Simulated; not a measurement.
# H2Pd2Zr2, a composed functional: a self-consistent calculation at fixed positions

Program: an electronic-structure code (development build), plane waves with its own PAW datasets. The cell is a known structure type with other elements put in, at an estimated volume. It was generated, and needn't be a real material.

## Input

Lengths are in Å, energies in eV and positions fractional. Keys for the starting density, mixing and convergence are left out.

```yaml
crystal:
  lattice:
    - [3.505703, 0.0, 0.0]
    - [1.752851, -5.368921, 0.0]
    - [0.0, 0.0, -4.230374]
  atoms:
    - { symbol: H, position: [0.2152, 0.5696, 0.75] }
    - { symbol: H, position: [0.7848, 0.4304, 0.25] }
    - { symbol: Pd, position: [0.571, 0.858, 0.75] }
    - { symbol: Pd, position: [0.429, 0.142, 0.25] }
    - { symbol: Zr, position: [0.86, 0.28, 0.75] }
    - { symbol: Zr, position: [0.14, 0.72, 0.25] }
kpoints:
  mp_grid: { grid: [5, 4, 4], shift: [0.5, 0.0, 0.0] }
magnetization:
  spin_polarized: false
scf:
  occupations: { method: fermi_dirac }
  lower_state_search: "off"
hamiltonian:
  pseudopotentials: { kind: paw }
  xc: { exchange: { b88: 0.76, rpbe: 0.24 }, correlation: pbe }
basis:
  ecutwfc: 420
```

## Result

- Free energy: -22403.9022 eV per cell, -3733.9837 eV per atom (its zero depends on the PAW datasets)
- Energy extrapolated to zero smearing: -22403.8473 eV per cell
- Valence electrons: 62
- k-points at the start of the run: 33
- Spin: not polarised

Electrons near each atom are the smooth valence density's integral over a sphere (radii in Å: H 0.66, Pd 1.40, Zr 1.40). The spheres may overlap, only waves up to 11 Å⁻¹ are summed, and the values aren't ionic charges.

| Atom | Electrons |
|---|---|
| H 1 | 0.63 |
| H 2 | 0.63 |
| Pd 3 | 17.55 |
| Pd 4 | 17.55 |
| Zr 5 | 9.98 |
| Zr 6 | 9.98 |

Long-wave Fourier components of the smooth valence density, as its integral over the cell times exp(-iG·r), in electrons:

| h k l | d, Å | Re | Im |
|---|---|---|---|
| 0 1 0 | 5.369 | 14.5 | 0.00 |
| 1 0 0 | 3.333 | -14.0 | 0.00 |
| 1 1 0 | 3.333 | -14.0 | 0.00 |
| 0 1 1 | 3.323 | -7.20 | 0.00 |
| 0 1 -1 | 3.323 | 7.20 | 0.00 |
| 0 2 0 | 2.684 | -13.2 | 0.00 |
| 1 0 1 | 2.618 | -15.3 | 0.00 |
| 1 0 -1 | 2.618 | 15.3 | 0.00 |
| 1 1 1 | 2.618 | 15.3 | 0.00 |
| 1 1 -1 | 2.618 | -15.3 | 0.00 |
| 1 2 0 | 2.505 | -13.3 | 0.00 |
| 1 -1 0 | 2.505 | -13.3 | 0.00 |
| 0 2 1 | 2.267 | -19.2 | 0.00 |
| 0 2 -1 | 2.267 | 19.2 | 0.00 |

This state isn't known to be the ground state.
